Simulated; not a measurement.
# SbSn, PBE with spin-orbit coupling: a self-consistent calculation at fixed positions

Program: an electronic-structure code (development build), plane waves with its own PAW datasets. The cell is a known structure type with other elements put in, at an estimated volume. It was generated, and needn't be a real material.

## Input

Lengths are in Å, energies in eV and positions fractional. Keys for the starting density, mixing and convergence are left out.

```yaml
crystal:
  lattice:
    - [0.0, 4.231709, 0.0]
    - [4.231709, 0.0, 0.0]
    - [2.115855, 2.115855, -3.321578]
  atoms:
    - { symbol: Sb, position: [0.414, 0.414, 0.172] }
    - { symbol: Sn, position: [0.0, 0.0, 0.0] }
kpoints:
  mp_grid: { grid: [5, 5, 5], shift: [0.0, 0.0, 0.0] }
magnetization:
  noncollinear: true
  spin_orbit: true
scf:
  occupations: { method: fermi_dirac }
hamiltonian:
  pseudopotentials: { kind: paw_fr }
  xc: pbe
basis:
  ecutwfc: 420
```

## Result

- Free energy: -12513.1975 eV per cell, -6256.5988 eV per atom (its zero depends on the PAW datasets)
- Energy extrapolated to zero smearing: -12513.1885 eV per cell
- Valence electrons: 29
- k-points at the start of the run: 18
- Spin: spinor wavefunctions, with every site's spin moment under 0.01 μB

Electrons near each atom are the smooth valence density's integral over a sphere (radii in Å: Sb 1.40, Sn 1.40). The spheres may overlap, only waves up to 11 Å⁻¹ are summed, and the values aren't ionic charges.

| Atom | Electrons |
|---|---|
| Sb 1 | 13.11 |
| Sn 2 | 12.22 |

Long-wave Fourier components of the smooth valence density, as its integral over the cell times exp(-iG·r), in electrons:

| h k l | d, Å | Re | Im |
|---|---|---|---|
| 0 1 0 | 3.569 | 0.63 | -5.18 |
| 1 0 0 | 3.569 | 0.63 | -5.18 |
| 0 1 1 | 3.569 | 0.63 | 5.18 |
| 1 0 1 | 3.569 | 0.63 | 5.18 |
| 0 0 1 | 3.322 | 13.3 | -8.49 |
| 1 1 1 | 2.992 | 17.0 | 0.00 |
| 1 -1 0 | 2.992 | 17.0 | 0.00 |
| 1 1 0 | 2.223 | 9.06 | 5.81 |
| 1 1 2 | 2.223 | 9.06 | -5.81 |
| 1 -1 -1 | 2.223 | 9.06 | 5.81 |
| 1 -1 1 | 2.223 | 9.06 | -5.81 |
| 0 2 1 | 2.116 | 11.8 | 0.00 |
| 2 0 1 | 2.116 | 11.8 | 0.00 |
| 1 0 -1 | 1.962 | 5.32 | -5.64 |

This state isn't known to be the ground state.
